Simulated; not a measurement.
# Fe2Se2Mn, PBE: a self-consistent calculation at fixed positions

Program: an electronic-structure code (development build), plane waves with its own PAW datasets. The cell is a crystal's, with a point defect. It was generated, and needn't be a real material.

## Input

Lengths are in Å, energies in eV and positions fractional. Keys for the starting density, mixing and convergence are left out.

```yaml
crystal:
  lattice:
    - [3.934415, 0.00157, -0.010612]
    - [0.00157, 3.933523, 0.000472]
    - [-0.015535, 0.000691, 5.765323]
  atoms:
    - { symbol: Fe, position: [0.012244, 0.991784, 0.016135], spin: 4.0 }
    - { symbol: Fe, position: [0.482225, 0.48677, 0.99768], spin: 4.0 }
    - { symbol: Se, position: [0.980635, 0.511578, 0.269721] }
    - { symbol: Se, position: [0.528474, 0.010468, 0.732381] }
    - { symbol: Mn, position: [0.521375, 0.920035, 0.329894], spin: 4.5 }
kpoints:
  mp_grid: { grid: [5, 5, 3], shift: [0.0, 0.5, 0.5] }
magnetization:
  spin_polarized: true
scf:
  occupations: { method: cold, width: 0.0727 }
hamiltonian:
  pseudopotentials: { kind: paw }
  xc: pbe
basis:
  ecutwfc: 420
```

## Result

- Free energy: -23798.2415 eV per cell, -4759.6483 eV per atom (its zero depends on the PAW datasets)
- Energy extrapolated to zero smearing: -23798.2405 eV per cell
- Valence electrons: 79
- k-points at the start of the run: 38
- Spin: collinear
- Total spin moment of the cell: about -1.0 μB

Electrons near each atom are the smooth valence density's integral over a sphere (radii in Å: Fe 1.40, Se 1.40, Mn 1.40). The spheres may overlap, only waves up to 11 Å⁻¹ are summed, and the values aren't ionic charges. The spin moments are the program's own, from other spheres that don't overlap.

| Atom | Electrons | Spin moment, μB |
|---|---|---|
| Fe 1 | 15.68 | -2.34 |
| Fe 2 | 15.64 | -2.45 |
| Se 3 | 15.26 | 0.01 |
| Se 4 | 15.21 | -0.05 |
| Mn 5 | 14.36 | 3.55 |

Long-wave Fourier components of the smooth valence density, as its integral over the cell times exp(-iG·r), in electrons:

| h k l | d, Å | Re | Im |
|---|---|---|---|
| 0 0 1 | 5.765 | 19.0 | -12.8 |
| 1 0 0 | 3.934 | -11.6 | 2.90 |
| 0 1 0 | 3.933 | 10.4 | 5.41 |
| 1 0 -1 | 3.258 | 4.39 | 11.0 |
| 0 1 1 | 3.250 | 1.84 | 9.97 |
| 0 1 -1 | 3.249 | -10.7 | -15.8 |
| 1 0 1 | 3.242 | 5.51 | -17.6 |
| 0 0 2 | 2.883 | -3.97 | 6.67 |
| 1 1 0 | 2.783 | -7.96 | 0.27 |
| 1 -1 0 | 2.781 | -6.58 | 3.97 |
| 1 1 -1 | 2.510 | 32.2 | -3.75 |
| 1 -1 -1 | 2.508 | 24.2 | -8.93 |
| 1 1 1 | 2.503 | 20.7 | 9.93 |
| 1 -1 1 | 2.501 | 27.7 | 1.86 |

This state isn't known to be the ground state.
